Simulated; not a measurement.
# PrO2, PBEsol +U with spin-orbit coupling: a self-consistent calculation at fixed positions

Program: an electronic-structure code (development build), plane waves with its own PAW datasets. The cell is a known structure type with other elements put in, at an estimated volume. It was generated, and needn't be a real material.

## Input

Lengths are in Å, energies in eV and positions fractional. Keys for the starting density, mixing and convergence are left out.

```yaml
crystal:
  lattice:
    - [0.0, 2.73135856, 2.73135856]
    - [2.73135856, 0.0, 2.73135856]
    - [2.73135856, 2.73135856, 0.0]
  atoms:
    - { symbol: Pr, position: [0.0, 0.0, 0.0] }
    - { symbol: O, position: [0.25, 0.25, 0.25] }
    - { symbol: O, position: [0.75, 0.75, 0.75] }
kpoints:
  mp_grid: { grid: [6, 6, 6], shift: [0.0, 0.0, 0.0] }
magnetization:
  noncollinear: true
  spin_orbit: true
scf:
  occupations: { method: fermi_dirac, width: 0.0426 }
hamiltonian:
  pseudopotentials: { kind: paw_fr }
  xc: pbesol
  hubbard:
    projectors: all-electron-ortho-atomic
    sites: [{ species: Pr, l: f, u_eff: 4.48 }]
basis:
  ecutwfc: 420
```

## Result

- Free energy: -7971.4470 eV per cell, -2657.1490 eV per atom (its zero depends on the PAW datasets)
- Energy extrapolated to zero smearing: -7971.4395 eV per cell
- Valence electrons: 25
- k-points at the start of the run: 112 (the crystal's symmetry wasn't imposed)
- Spin: spinor wavefunctions, with every site's spin moment under 0.01 μB

Electrons near each atom are the smooth valence density's integral over a sphere (radii in Å: Pr 1.40, O 0.95). The spheres may overlap, only waves up to 11 Å⁻¹ are summed, and the values aren't ionic charges.

| Atom | Electrons |
|---|---|
| Pr 1 | 10.44 |
| O 2 | 5.64 |
| O 3 | 5.64 |

Eigenvalues of the Hubbard occupation matrices (spin and orbital together):

- Pr 1 4f: 0.03 0.03 0.03 0.03 0.03 0.03 0.03 0.03 0.04 0.04 0.12 0.12 0.73 0.73

Long-wave Fourier components of the smooth valence density, as its integral over the cell times exp(-iG·r), in electrons:

| h k l | d, Å | Re | Im |
|---|---|---|---|
| 0 0 1 | 3.154 | 5.93 | 0.00 |
| 0 1 0 | 3.154 | 5.93 | 0.00 |
| 1 0 0 | 3.154 | 5.93 | 0.00 |
| 1 1 1 | 3.154 | 5.93 | 0.00 |
| 0 1 1 | 2.731 | -3.69 | 0.00 |
| 1 0 1 | 2.731 | -3.69 | 0.00 |
| 1 1 0 | 2.731 | -3.69 | 0.00 |
| 0 1 -1 | 1.931 | 7.77 | 0.00 |
| 1 0 -1 | 1.931 | 7.77 | 0.00 |
| 1 1 2 | 1.931 | 7.77 | 0.00 |
| 1 2 1 | 1.931 | 7.76 | 0.00 |
| 1 -1 0 | 1.931 | 7.76 | 0.00 |
| 2 1 1 | 1.931 | 7.76 | 0.00 |
| 0 1 2 | 1.647 | 0.98 | 0.00 |

A later search on this cell and these settings reached a state 261 meV per atom lower, so the state above isn't the ground state. An open f shell has many self-consistent states, and a run often ends in a higher one.
